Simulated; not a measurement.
# Re4Ga4Si4, RPBE: a self-consistent calculation at fixed positions

Program: an electronic-structure code (development build), plane waves with its own PAW datasets. The cell is strained, with displaced atoms. It was generated, and needn't be a real material.

## Input

Lengths are in Å, energies in eV and positions fractional. Keys for the starting density, mixing and convergence are left out.

```yaml
crystal:
  lattice:
    - [6.425001, -0.083278, -0.013823]
    - [-0.041639, 3.223129, 0.036087]
    - [-0.017427, 0.090991, 7.969975]
  atoms:
    - { symbol: Re, position: [0.370184, 0.79482, 0.7377] }
    - { symbol: Re, position: [0.889583, 0.699389, 0.700318] }
    - { symbol: Re, position: [0.159509, 0.265109, 0.257433] }
    - { symbol: Re, position: [0.644543, 0.243051, 0.289311] }
    - { symbol: Ga, position: [0.082627, 0.284806, 0.907019] }
    - { symbol: Ga, position: [0.633234, 0.261531, 0.911973] }
    - { symbol: Ga, position: [0.375119, 0.784191, 0.084536] }
    - { symbol: Ga, position: [0.880727, 0.708389, 0.092184] }
    - { symbol: Si, position: [0.344454, 0.854048, 0.397565] }
    - { symbol: Si, position: [0.922009, 0.848986, 0.432617] }
    - { symbol: Si, position: [0.116772, 0.22731, 0.595432] }
    - { symbol: Si, position: [0.622644, 0.313259, 0.55856] }
kpoints:
  mp_grid: { grid: [3, 6, 3], shift: [0.0, 0.0, 0.0] }
magnetization:
  spin_polarized: false
scf:
  occupations: { method: methfessel_paxton, width: 0.0266 }
  lower_state_search: "off"
hamiltonian:
  pseudopotentials: { kind: paw }
  xc: rpbe
basis:
  ecutwfc: 420
```

## Result

- Free energy: -61231.3480 eV per cell, -5102.6123 eV per atom (its zero depends on the PAW datasets)
- Energy extrapolated to zero smearing: -61231.3480 eV per cell
- Valence electrons: 128
- k-points at the start of the run: 28
- Spin: not polarised

Electrons near each atom are the smooth valence density's integral over a sphere (radii in Å: Re 1.40, Ga 1.40, Si 1.40). The spheres may overlap, only waves up to 11 Å⁻¹ are summed, and the values aren't ionic charges.

| Atom | Electrons |
|---|---|
| Re 1 | 13.75 |
| Re 2 | 14.33 |
| Re 3 | 14.25 |
| Re 4 | 14.00 |
| Ga 5 | 12.50 |
| Ga 6 | 12.28 |
| Ga 7 | 12.45 |
| Ga 8 | 12.39 |
| Si 9 | 4.47 |
| Si 10 | 4.41 |
| Si 11 | 4.50 |
| Si 12 | 4.14 |

Long-wave Fourier components of the smooth valence density, as its integral over the cell times exp(-iG·r), in electrons:

| h k l | d, Å | Re | Im |
|---|---|---|---|
| 0 0 1 | 7.968 | 20.4 | -0.29 |
| 1 0 0 | 6.423 | 3.72 | -0.28 |
| 1 0 -1 | 5.010 | 1.34 | -3.85 |
| 1 0 1 | 4.991 | -0.78 | 1.38 |
| 0 0 2 | 3.984 | -16.7 | -1.33 |
| 1 0 -2 | 3.392 | 2.47 | 8.77 |
| 1 0 2 | 3.380 | -1.17 | 0.19 |
| 0 1 0 | 3.222 | -2.60 | -1.50 |
| 2 0 0 | 3.212 | 0.04 | 1.94 |
| 0 1 1 | 3.010 | -13.9 | -2.08 |
| 2 0 -1 | 2.983 | 14.1 | -7.56 |
| 2 0 1 | 2.975 | -7.07 | 8.85 |
| 0 1 -1 | 2.964 | 7.93 | 1.29 |
| 1 -1 0 | 2.910 | -11.0 | -5.43 |

This state isn't known to be the ground state.
